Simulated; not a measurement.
# MoLuBa2O6, PBE +U: a self-consistent calculation at fixed positions

Program: an electronic-structure code (development build), plane waves with its own PAW datasets. The cell is a known structure type with other elements put in, at an estimated volume. It was generated, and needn't be a real material.

## Input

Lengths are in Å, energies in eV and positions fractional. Keys for the starting density, mixing and convergence are left out.

```yaml
crystal:
  lattice:
    - [0.0, 4.14783898, 4.14783898]
    - [4.14783898, 0.0, 4.14783898]
    - [4.14783898, 4.14783898, 0.0]
  symmetry: { detect: false, time_reversal: true }
  atoms:
    - { symbol: Mo, position: [0.0, 0.0, 0.0], spin: 1.0 }
    - { symbol: Lu, position: [0.5, 0.5, 0.5] }
    - { symbol: Ba, position: [0.25, 0.25, 0.25] }
    - { symbol: Ba, position: [0.75, 0.75, 0.75] }
    - { symbol: O, position: [0.765198337, 0.234801663, 0.234801663] }
    - { symbol: O, position: [0.234801663, 0.765198337, 0.765198337] }
    - { symbol: O, position: [0.234801663, 0.765198337, 0.234801663] }
    - { symbol: O, position: [0.765198337, 0.234801663, 0.765198337] }
    - { symbol: O, position: [0.234801663, 0.234801663, 0.765198337] }
    - { symbol: O, position: [0.765198337, 0.765198337, 0.234801663] }
kpoints:
  mp_grid: { grid: [4, 4, 4], shift: [0.0, 0.0, 0.0] }
magnetization:
  spin_polarized: true
scf:
  occupations: { method: fermi_dirac, width: 0.0364 }
hamiltonian:
  pseudopotentials: { kind: paw }
  xc: pbe
  hubbard:
    projectors: all-electron-ortho-atomic
    sites: [{ species: Mo, l: d, u_eff: 3.42 }]
basis:
  ecutwfc: 420
```

## Result

- Free energy: -35001.4215 eV per cell, -3500.1421 eV per atom (its zero depends on the PAW datasets)
- Energy extrapolated to zero smearing: -35001.4214 eV per cell
- Valence electrons: 95
- k-points at the start of the run: 36
- Spin: collinear
- Total spin moment of the cell: about 1.0 μB

Electrons near each atom are the smooth valence density's integral over a sphere (radii in Å: Mo 1.40, Lu 1.40, Ba 1.40, O 0.95). The spheres may overlap, only waves up to 11 Å⁻¹ are summed, and the values aren't ionic charges. The spin moments are the program's own, from other spheres that don't overlap.

| Atom | Electrons | Spin moment, μB |
|---|---|---|
| Mo 1 | 13.56 | 0.53 |
| Lu 2 | 23.24 | 0.01 |
| Ba 3 | 7.38 | 0.01 |
| Ba 4 | 7.38 | 0.01 |
| O 5 | 5.74 | 0.00 |
| O 6 | 5.74 | 0.00 |
| O 7 | 5.74 | 0.00 |
| O 8 | 5.74 | 0.00 |
| O 9 | 5.74 | 0.00 |
| O 10 | 5.74 | 0.00 |

Eigenvalues of the Hubbard occupation matrices (spin up; spin down):

- Mo 1 4d: 0.37 0.37 0.40 0.40 0.94; 0.26 0.30 0.30 0.38 0.38

Long-wave Fourier components of the smooth valence density, as its integral over the cell times exp(-iG·r), in electrons:

| h k l | d, Å | Re | Im |
|---|---|---|---|
| 0 0 1 | 4.790 | -7.35 | 0.00 |
| 0 1 0 | 4.790 | -7.33 | 0.00 |
| 1 0 0 | 4.790 | -7.33 | 0.00 |
| 1 1 1 | 4.790 | -7.33 | 0.00 |
| 0 1 1 | 4.148 | 29.6 | 0.00 |
| 1 0 1 | 4.148 | 29.6 | 0.00 |
| 1 1 0 | 4.148 | 29.6 | 0.00 |
| 0 1 -1 | 2.933 | 22.2 | 0.00 |
| 1 0 -1 | 2.933 | 22.2 | 0.00 |
| 1 1 2 | 2.933 | 22.2 | 0.00 |
| 1 2 1 | 2.933 | 22.3 | 0.00 |
| 1 -1 0 | 2.933 | 22.3 | 0.00 |
| 2 1 1 | 2.933 | 22.3 | 0.00 |
| 0 1 2 | 2.501 | -10.0 | 0.00 |

This state isn't known to be the ground state.
